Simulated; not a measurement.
# Cu6S4K2, r2SCAN: a self-consistent calculation at fixed positions

Program: an electronic-structure code (development build), plane waves with its own PAW datasets. The cell is strained, with displaced atoms. It was generated, and needn't be a real material.

## Input

Lengths are in Å, energies in eV and positions fractional. Keys for the starting density, mixing and convergence are left out.

```yaml
crystal:
  lattice:
    - [-0.064089, 3.875237, 0.054625]
    - [7.35433, -2.057587, 0.110991]
    - [3.093705, -0.156859, -7.318228]
  atoms:
    - { symbol: Cu, position: [0.057463, 0.119128, 0.600429] }
    - { symbol: Cu, position: [0.940021, 0.882243, 0.401094] }
    - { symbol: S, position: [0.203972, 0.389572, 0.318439] }
    - { symbol: S, position: [0.801026, 0.613665, 0.681846] }
    - { symbol: Cu, position: [0.692695, 0.379485, 0.572092] }
    - { symbol: Cu, position: [0.306785, 0.619641, 0.4202] }
    - { symbol: K, position: [0.135555, 0.263597, 0.956983] }
    - { symbol: K, position: [0.86664, 0.723813, 0.052984] }
    - { symbol: Cu, position: [0.586255, 0.188596, 0.355579] }
    - { symbol: Cu, position: [0.4068, 0.802372, 0.649284] }
    - { symbol: S, position: [0.514039, 0.04283, 0.758605] }
    - { symbol: S, position: [0.473624, 0.959076, 0.240131] }
kpoints:
  mp_grid: { grid: [5, 3, 3], shift: [0.5, 0.5, 0.5] }
magnetization:
  spin_polarized: false
scf:
  occupations: { method: cold, width: 0.0228 }
  lower_state_search: "off"
hamiltonian:
  pseudopotentials: { kind: paw }
  xc: r2scan
basis:
  ecutwfc: 500
```

## Result

- Free energy: -46502.3560 eV per cell, -3875.1963 eV per atom (its zero depends on the PAW datasets)
- Energy extrapolated to zero smearing: -46502.3560 eV per cell
- Valence electrons: 156
- k-points at the start of the run: 23
- Spin: not polarised

Electrons near each atom are the smooth valence density's integral over a sphere (radii in Å: Cu 1.40, S 1.32, K 1.40). The spheres may overlap, only waves up to 11 Å⁻¹ are summed, and the values aren't ionic charges.

| Atom | Electrons |
|---|---|
| Cu 1 | 18.86 |
| Cu 2 | 18.83 |
| S 3 | 5.54 |
| S 4 | 5.50 |
| Cu 5 | 18.77 |
| Cu 6 | 18.82 |
| K 7 | 7.85 |
| K 8 | 7.87 |
| Cu 9 | 18.78 |
| Cu 10 | 18.78 |
| S 11 | 5.55 |
| S 12 | 5.56 |

Long-wave Fourier components of the smooth valence density, as the integral over the cell of the density times exp(-iG·r), in electrons:

| h k l | d, Å | Re | Im |
|---|---|---|---|
| 0 0 1 | 7.373 | -71.8 | -0.76 |
| 0 1 0 | 6.797 | 13.0 | 0.11 |
| 0 1 1 | 6.297 | -3.77 | 0.58 |
| 0 1 -1 | 4.270 | -3.71 | 0.09 |
| 0 1 2 | 3.905 | -12.7 | -1.72 |
| 1 -1 0 | 3.744 | -4.47 | -0.17 |
| 1 0 0 | 3.705 | -5.36 | -0.73 |
| 0 0 2 | 3.687 | 17.4 | 0.39 |
| 0 2 1 | 3.643 | -4.10 | -1.51 |
| 1 -1 -1 | 3.529 | 12.4 | -0.13 |
| 1 0 1 | 3.413 | 10.4 | -0.28 |
| 0 2 0 | 3.399 | -22.8 | -2.28 |
| 1 0 -1 | 3.217 | 4.92 | -0.73 |
| 1 -1 1 | 3.175 | 2.52 | -0.02 |

This state isn't known to be the ground state.
